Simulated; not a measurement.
# TeRb2Cl6, PBE: a self-consistent calculation at fixed positions

Program: an electronic-structure code (development build), plane waves with its own PAW datasets. The cell is disordered. It was generated, and needn't be a real material.

## Input

Lengths are in Å, energies in eV and positions fractional. Keys for the starting density, mixing and convergence are left out.

```yaml
crystal:
  lattice:
    - [6.140804, 0.220718, 2.447445]
    - [0.49283, 7.090596, -1.042822]
    - [0.404066, 0.51929, 6.430193]
  atoms:
    - { symbol: Te, position: [0.371767, 0.384631, 0.707681] }
    - { symbol: Rb, position: [0.094089, 0.56196, 0.308422] }
    - { symbol: Rb, position: [0.431982, 0.042929, 0.244419] }
    - { symbol: Cl, position: [0.003151, 0.786903, 0.827833] }
    - { symbol: Cl, position: [0.970322, 0.104158, 0.109677] }
    - { symbol: Cl, position: [0.602042, 0.695281, 0.76853] }
    - { symbol: Cl, position: [0.345631, 0.980693, 0.77781] }
    - { symbol: Cl, position: [0.841466, 0.443602, 0.86246] }
    - { symbol: Cl, position: [0.806366, 0.191152, 0.55258] }
kpoints:
  mp_grid: { grid: [3, 3, 3], shift: [0.5, 0.0, 0.5] }
magnetization:
  spin_polarized: false
scf:
  occupations: { method: fermi_dirac }
  lower_state_search: "off"
hamiltonian:
  pseudopotentials: { kind: paw }
  xc: pbe
basis:
  ecutwfc: 420
```

## Result

- Free energy: -19995.3615 eV per cell, -2221.7068 eV per atom (its zero depends on the PAW datasets)
- Energy extrapolated to zero smearing: -19995.2883 eV per cell
- Valence electrons: 76
- k-points at the start of the run: 14
- Spin: not polarised

Electrons near each atom are the smooth valence density's integral over a sphere (radii in Å: Te 1.40, Rb 1.40, Cl 1.28). The spheres may overlap, only waves up to 11 Å⁻¹ are summed, and the values aren't ionic charges.

| Atom | Electrons |
|---|---|
| Te 1 | 13.79 |
| Rb 2 | 7.44 |
| Rb 3 | 7.44 |
| Cl 4 | 6.10 |
| Cl 5 | 6.11 |
| Cl 6 | 6.11 |
| Cl 7 | 6.10 |
| Cl 8 | 6.07 |
| Cl 9 | 6.07 |

Long-wave Fourier components of the smooth valence density, as the integral over the cell of the density times exp(-iG·r), in electrons:

| h k l | d, Å | Re | Im |
|---|---|---|---|
| 0 1 0 | 7.149 | -3.49 | -7.72 |
| 1 0 0 | 5.958 | -0.91 | -6.37 |
| 0 0 1 | 5.817 | 1.53 | 19.0 |
| 1 0 1 | 5.525 | 5.86 | -9.03 |
| 1 1 0 | 4.760 | -2.96 | 4.62 |
| 0 1 -1 | 4.719 | 5.02 | 16.3 |
| 1 -1 0 | 4.414 | -0.96 | -3.49 |
| 1 -1 1 | 4.398 | 8.13 | 11.2 |
| 1 1 1 | 4.346 | -1.91 | -4.40 |
| 0 1 1 | 4.330 | 3.26 | -5.43 |
| 0 2 0 | 3.575 | 7.47 | 0.47 |
| 1 0 -1 | 3.477 | 4.48 | 10.4 |
| 2 0 1 | 3.291 | -6.79 | -6.18 |
| 1 1 -1 | 3.254 | 0.55 | -10.7 |

This state isn't known to be the ground state.
